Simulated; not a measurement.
# Rh12P4, a composed functional: a self-consistent calculation at fixed positions

Program: an electronic-structure code (development build), plane waves with its own PAW datasets. The cell is a known structure type with other elements put in, then strained and with its atoms displaced. It was generated, and needn't be a real material.

## Input

Lengths are in Å, energies in eV and positions fractional. Keys for the starting density, mixing and convergence are left out.

```yaml
crystal:
  lattice:
    - [5.599435, 0.059649, -0.046901]
    - [0.074374, 7.217964, 0.148592]
    - [-0.040578, 0.103106, 4.988128]
  atoms:
    - { symbol: Rh, position: [0.018073, 0.259346, 0.878656] }
    - { symbol: Rh, position: [0.485061, 0.75626, 0.375666] }
    - { symbol: Rh, position: [0.536226, 0.248202, 0.633998] }
    - { symbol: Rh, position: [0.974488, 0.756956, 0.131476] }
    - { symbol: P, position: [0.873388, 0.243889, 0.457038] }
    - { symbol: P, position: [0.614745, 0.757627, 0.947434] }
    - { symbol: P, position: [0.389326, 0.244319, 0.040494] }
    - { symbol: P, position: [0.115129, 0.74636, 0.563871] }
    - { symbol: Rh, position: [0.168181, 0.066684, 0.327118] }
    - { symbol: Rh, position: [0.312797, 0.937581, 0.836878] }
    - { symbol: Rh, position: [0.674602, 0.441204, 0.174327] }
    - { symbol: Rh, position: [0.8267, 0.558159, 0.662853] }
    - { symbol: Rh, position: [0.818867, 0.938409, 0.66905] }
    - { symbol: Rh, position: [0.687629, 0.060482, 0.149016] }
    - { symbol: Rh, position: [0.326894, 0.568548, 0.835035] }
    - { symbol: Rh, position: [0.178102, 0.435504, 0.343374] }
kpoints:
  mp_grid: { grid: [3, 3, 4], shift: [0.5, 0.5, 0.5] }
magnetization:
  spin_polarized: false
scf:
  occupations: { method: cold, width: 0.1097 }
  lower_state_search: "off"
hamiltonian:
  pseudopotentials: { kind: paw }
  xc: { exchange: { rpw86: 0.59, b88: 0.41 }, correlation: pbe }
basis:
  ecutwfc: 420
```

## Result

- Free energy: -80289.9747 eV per cell, -5018.1234 eV per atom (its zero depends on the PAW datasets)
- Energy extrapolated to zero smearing: -80289.9762 eV per cell
- Valence electrons: 224
- k-points at the start of the run: 18
- Spin: not polarised

Electrons near each atom are the smooth valence density's integral over a sphere (radii in Å: Rh 1.40, P 1.39). The spheres may overlap, only waves up to 11 Å⁻¹ are summed, and the values aren't ionic charges.

| Atom | Electrons |
|---|---|
| Rh 1 | 16.70 |
| Rh 2 | 16.59 |
| Rh 3 | 16.80 |
| Rh 4 | 16.66 |
| P 5 | 6.41 |
| P 6 | 6.29 |
| P 7 | 6.16 |
| P 8 | 6.26 |
| Rh 9 | 16.75 |
| Rh 10 | 16.80 |
| Rh 11 | 16.74 |
| Rh 12 | 16.74 |
| Rh 13 | 16.85 |
| Rh 14 | 16.81 |
| Rh 15 | 16.83 |
| Rh 16 | 16.59 |

Long-wave Fourier components of the smooth valence density, as the integral over the cell of the density times exp(-iG·r), in electrons:

| h k l | d, Å | Re | Im |
|---|---|---|---|
| 0 1 0 | 7.212 | 0.93 | 0.02 |
| 1 0 0 | 5.598 | 1.73 | 3.31 |
| 0 0 1 | 4.984 | 1.18 | 1.07 |
| 1 1 0 | 4.469 | 1.99 | -0.61 |
| 1 -1 0 | 4.377 | -0.28 | 1.93 |
| 0 1 1 | 4.182 | 2.62 | -0.74 |
| 0 1 -1 | 4.023 | 3.22 | 0.23 |
| 1 0 -1 | 3.755 | 4.84 | 0.71 |
| 1 0 1 | 3.691 | 4.75 | -1.91 |
| 0 2 0 | 3.606 | 10.5 | 2.26 |
| 1 -1 -1 | 3.354 | -5.57 | 5.12 |
| 1 1 1 | 3.347 | 5.57 | 1.35 |
| 1 1 -1 | 3.308 | 8.68 | -0.06 |
| 1 -1 1 | 3.228 | -5.38 | -4.68 |

This state isn't known to be the ground state.
